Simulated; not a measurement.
# SrAs2Cu4, a composed functional: a self-consistent calculation at fixed positions

Program: an electronic-structure code (development build), plane waves with its own PAW datasets. The cell matches entry 1521016 of the Crystallography Open Database, at 1.023 times its volume per atom.

## Input

Lengths are in Å, energies in eV and positions fractional. Keys for the starting density, mixing and convergence are left out.

```yaml
crystal:
  lattice:
    - [2.117785, 3.668106, 0.0]
    - [-2.117785, 3.668106, 0.0]
    - [0.0, -2.445404, 7.877907]
  atoms:
    - { symbol: Sr, position: [0.0, 0.0, 0.0] }
    - { symbol: As, position: [0.2474, 0.2474, 0.7422] }
    - { symbol: As, position: [0.7526, 0.7526, 0.2578] }
    - { symbol: Cu, position: [0.1434, 0.1434, 0.4302] }
    - { symbol: Cu, position: [0.8566, 0.8566, 0.5698] }
    - { symbol: Cu, position: [0.4385, 0.4385, 0.3155] }
    - { symbol: Cu, position: [0.5615, 0.5615, 0.6845] }
kpoints:
  mp_grid: { grid: [5, 5, 3], shift: [0.5, 0.5, 0.0] }
magnetization:
  spin_polarized: false
scf:
  occupations: { method: methfessel_paxton, width: 0.0479 }
  lower_state_search: "off"
hamiltonian:
  pseudopotentials: { kind: paw }
  xc: { exchange: { pbe: 0.36, rpbe: 0.64 }, correlation: lyp }
basis:
  ecutwfc: 420
```

## Result

- Free energy: -39784.6994 eV per cell, -5683.5285 eV per atom (its zero depends on the PAW datasets)
- Energy extrapolated to zero smearing: -39784.6993 eV per cell
- Valence electrons: 116
- k-points at the start of the run: 24
- Spin: not polarised

Electrons near each atom are the smooth valence density's integral over a sphere (radii in Å: Sr 1.40, As 1.40, Cu 1.40). The spheres may overlap, only waves up to 11 Å⁻¹ are summed, and the values aren't ionic charges.

| Atom | Electrons |
|---|---|
| Sr 1 | 8.09 |
| As 2 | 14.26 |
| As 3 | 14.26 |
| Cu 4 | 18.62 |
| Cu 5 | 18.62 |
| Cu 6 | 18.67 |
| Cu 7 | 18.67 |

Long-wave Fourier components of the smooth valence density, as its integral over the cell times exp(-iG·r), in electrons:

| h k l | d, Å | Re | Im |
|---|---|---|---|
| 0 0 1 | 7.878 | -40.2 | 0.00 |
| 0 0 2 | 3.939 | -18.7 | 0.00 |
| 0 1 0 | 3.625 | -3.60 | 0.00 |
| 1 0 0 | 3.625 | -3.60 | 0.00 |
| 1 1 -1 | 3.625 | -3.60 | 0.00 |
| 0 1 -1 | 3.503 | -1.59 | 0.00 |
| 1 0 -1 | 3.503 | -1.59 | 0.00 |
| 1 1 0 | 3.503 | -1.58 | 0.00 |
| 0 1 1 | 3.116 | -0.32 | 0.00 |
| 1 0 1 | 3.116 | -0.32 | 0.00 |
| 1 1 -2 | 3.116 | -0.34 | 0.00 |
| 1 0 -2 | 2.898 | 10.2 | 0.00 |
| 0 1 -2 | 2.898 | 10.2 | 0.00 |
| 1 1 1 | 2.898 | 10.2 | 0.00 |

This state isn't known to be the ground state.
